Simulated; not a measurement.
# Au2Sr2As2, HSE06: a self-consistent calculation at fixed positions

Program: an electronic-structure code (development build), plane waves with its own PAW datasets. The cell is a known structure type with other elements put in, at an estimated volume. It was generated, and needn't be a real material.

## Input

Lengths are in Å, energies in eV and positions fractional. Keys for the starting density, mixing and convergence are left out.

```yaml
crystal:
  lattice:
    - [2.246883, 3.891714, 0.0]
    - [-2.246883, 3.891714, 0.0]
    - [0.0, 0.0, 8.364252]
  atoms:
    - { symbol: Au, position: [0.0, 0.0, 0.0] }
    - { symbol: Au, position: [0.0, 0.0, 0.5] }
    - { symbol: Sr, position: [0.3333, 0.3334, 0.25] }
    - { symbol: Sr, position: [0.6666, 0.6667, 0.75] }
    - { symbol: As, position: [0.3333, 0.3334, 0.75] }
    - { symbol: As, position: [0.6666, 0.6667, 0.25] }
kpoints:
  mp_grid: { grid: [3, 3, 1], shift: [0, 0, 0] }
magnetization:
  spin_polarized: false
scf:
  occupations: { method: fermi_dirac, width: 0.0343 }
hamiltonian:
  pseudopotentials: { kind: paw }
  xc: hse06
basis:
  ecutwfc: 420
```

## Result

The hybrid ran on the mesh above. Its free energy and density were then corrected to a 5×5×2 mesh, by adding the change that a PBE run showed between the two meshes.

- Free energy: -43111.1959 eV per cell, -7185.1993 eV per atom (its zero depends on the PAW datasets)
- Valence electrons: 88
- k-points at the start of the run: 4
- Spin: not polarised

Electrons near each atom are the smooth valence density's integral over a sphere (radii in Å: Au 1.40, Sr 1.40, As 1.40). The spheres may overlap, only waves up to 11 Å⁻¹ are summed, and the values aren't ionic charges.

| Atom | Electrons |
|---|---|
| Au 1 | 17.70 |
| Au 2 | 17.70 |
| Sr 3 | 8.34 |
| Sr 4 | 8.34 |
| As 5 | 14.11 |
| As 6 | 14.11 |

Long-wave Fourier components of the smooth valence density, as its integral over the cell times exp(-iG·r), in electrons:

| h k l | d, Å | Re | Im |
|---|---|---|---|
| 0 0 2 | 4.182 | -7.66 | 0.00 |
| 0 1 0 | 3.892 | 10.7 | 0.01 |
| 1 0 0 | 3.892 | 10.7 | -0.01 |
| 1 1 0 | 3.892 | 10.7 | 0.00 |
| 0 1 1 | 3.529 | 9.71 | 0.00 |
| 0 1 -1 | 3.529 | -9.71 | 0.00 |
| 1 0 1 | 3.529 | 9.71 | 0.00 |
| 1 0 -1 | 3.529 | -9.71 | 0.00 |
| 1 1 1 | 3.529 | -9.75 | 0.00 |
| 1 1 -1 | 3.529 | 9.75 | 0.00 |
| 0 1 2 | 2.849 | 36.5 | 0.00 |
| 0 1 -2 | 2.849 | 36.5 | 0.00 |
| 1 0 2 | 2.849 | 36.5 | 0.00 |
| 1 0 -2 | 2.849 | 36.5 | 0.00 |

This state isn't known to be the ground state.
